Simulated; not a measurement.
# Pd5Nd, a composed functional: a self-consistent calculation at fixed positions

Program: an electronic-structure code (development build), plane waves with its own PAW datasets. The cell is a known structure type with other elements put in, then strained and with its atoms displaced. It was generated, and needn't be a real material.

## Input

Lengths are in Å, energies in eV and positions fractional. Keys for the starting density, mixing and convergence are left out.

```yaml
crystal:
  lattice:
    - [2.681628, 4.621372, 0.014674]
    - [-2.683572, 4.622495, 0.030344]
    - [-0.012874, 0.021353, 4.327901]
  atoms:
    - { symbol: Pd, position: [0.336223, 0.328895, 0.994475] }
    - { symbol: Pd, position: [0.675933, 0.657276, 0.02037] }
    - { symbol: Pd, position: [0.497532, 0.488484, 0.487581] }
    - { symbol: Pd, position: [0.510044, 0.983356, 0.481998] }
    - { symbol: Pd, position: [0.016725, 0.486377, 0.483676] }
    - { symbol: Nd, position: [0.006725, 0.981464, 0.992905] }
kpoints:
  mp_grid: { grid: [4, 4, 4], shift: [0.5, 0.0, 0.5] }
magnetization:
  spin_polarized: false
scf:
  occupations: { method: fermi_dirac }
  lower_state_search: "off"
hamiltonian:
  pseudopotentials: { kind: paw }
  xc: { exchange: { rpw86: 0.65, pbe: 0.35 }, correlation: lyp }
basis:
  ecutwfc: 420
```

## Result

- Free energy: -42359.7289 eV per cell, -7059.9548 eV per atom (its zero depends on the PAW datasets)
- Energy extrapolated to zero smearing: -42359.3955 eV per cell
- Valence electrons: 104
- k-points at the start of the run: 32
- Spin: not polarised

Electrons near each atom are the smooth valence density's integral over a sphere (radii in Å: Pd 1.40, Nd 1.40). The spheres may overlap, only waves up to 11 Å⁻¹ are summed, and the values aren't ionic charges.

| Atom | Electrons |
|---|---|
| Pd 1 | 17.49 |
| Pd 2 | 17.49 |
| Pd 3 | 17.49 |
| Pd 4 | 17.48 |
| Pd 5 | 17.50 |
| Nd 6 | 11.47 |

Long-wave Fourier components of the smooth valence density, as its integral over the cell times exp(-iG·r), in electrons:

| h k l | d, Å | Re | Im |
|---|---|---|---|
| 0 1 0 | 4.641 | -20.5 | -0.32 |
| 1 0 0 | 4.639 | -19.6 | -0.71 |
| 1 1 0 | 4.622 | -20.2 | 1.62 |
| 0 0 1 | 4.328 | -5.02 | -5.16 |
| 0 1 1 | 3.181 | 8.25 | 2.63 |
| 1 1 1 | 3.175 | 5.16 | 2.28 |
| 1 0 -1 | 3.165 | 5.72 | -1.10 |
| 1 0 1 | 3.164 | 9.12 | 2.63 |
| 0 1 -1 | 3.149 | 4.98 | -0.93 |
| 1 1 -1 | 3.144 | 8.43 | -2.78 |
| 1 -1 0 | 2.683 | 16.2 | 0.58 |
| 1 2 0 | 2.672 | 16.0 | -0.46 |
| 2 1 0 | 2.671 | 16.0 | -0.52 |
| 0 2 0 | 2.321 | 22.4 | 4.99 |

A later search on this cell and these settings reached a state 2.4 meV per atom lower, so the state above isn't the ground state.
